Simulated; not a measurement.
# AsP, BLYP: a self-consistent calculation at fixed positions

Program: an electronic-structure code (development build), plane waves with its own PAW datasets. The cell is a known structure type with other elements put in, then strained and with its atoms displaced. It was generated, and needn't be a real material.

## Input

Lengths are in Å, energies in eV and positions fractional. Keys for the starting density, mixing and convergence are left out.

```yaml
crystal:
  lattice:
    - [1.845054, 3.059581, 0.033229]
    - [-1.865242, 3.071236, 0.037534]
    - [0.002866, -2.006943, 3.334175]
  atoms:
    - { symbol: As, position: [0.057377, 0.928339, 0.961724] }
    - { symbol: P, position: [0.519599, 0.557013, 0.532119] }
kpoints:
  mp_grid: { grid: [6, 6, 5], shift: [0.5, 0.0, 0.5] }
magnetization:
  spin_polarized: false
scf:
  occupations: { method: fermi_dirac }
  lower_state_search: "off"
hamiltonian:
  pseudopotentials: { kind: paw }
  xc: blyp
basis:
  ecutwfc: 420
```

## Result

- Free energy: -5625.9011 eV per cell, -2812.9506 eV per atom (its zero depends on the PAW datasets)
- Energy extrapolated to zero smearing: -5625.8921 eV per cell
- Valence electrons: 20
- k-points at the start of the run: 90
- Spin: not polarised

Electrons near each atom are the smooth valence density's integral over a sphere (radii in Å: As 1.40, P 1.39). The spheres may overlap, only waves up to 11 Å⁻¹ are summed, and the values aren't ionic charges.

| Atom | Electrons |
|---|---|
| As 1 | 14.03 |
| P 2 | 4.47 |

Long-wave Fourier components of the smooth valence density, as its integral over the cell times exp(-iG·r), in electrons:

| h k l | d, Å | Re | Im |
|---|---|---|---|
| 0 0 1 | 3.357 | 8.26 | 3.00 |
| 0 1 0 | 3.047 | 7.42 | 4.99 |
| 1 0 0 | 3.028 | 7.65 | -3.32 |
| 1 1 -1 | 2.914 | 8.13 | -1.03 |
| 0 1 -1 | 2.674 | 10.4 | 1.72 |
| 1 0 -1 | 2.668 | 8.99 | -5.12 |
| 1 1 0 | 2.644 | 10.3 | 0.21 |
| 0 1 1 | 1.988 | 5.71 | 4.35 |
| 1 0 1 | 1.980 | 7.34 | -0.95 |
| 1 1 -2 | 1.924 | 6.59 | -2.64 |
| 1 -1 0 | 1.855 | 4.67 | -4.75 |
| 1 2 -1 | 1.795 | 6.12 | 1.84 |
| 2 1 -1 | 1.785 | 5.57 | -3.12 |
| 1 1 1 | 1.701 | 5.67 | 1.85 |

This state isn't known to be the ground state.
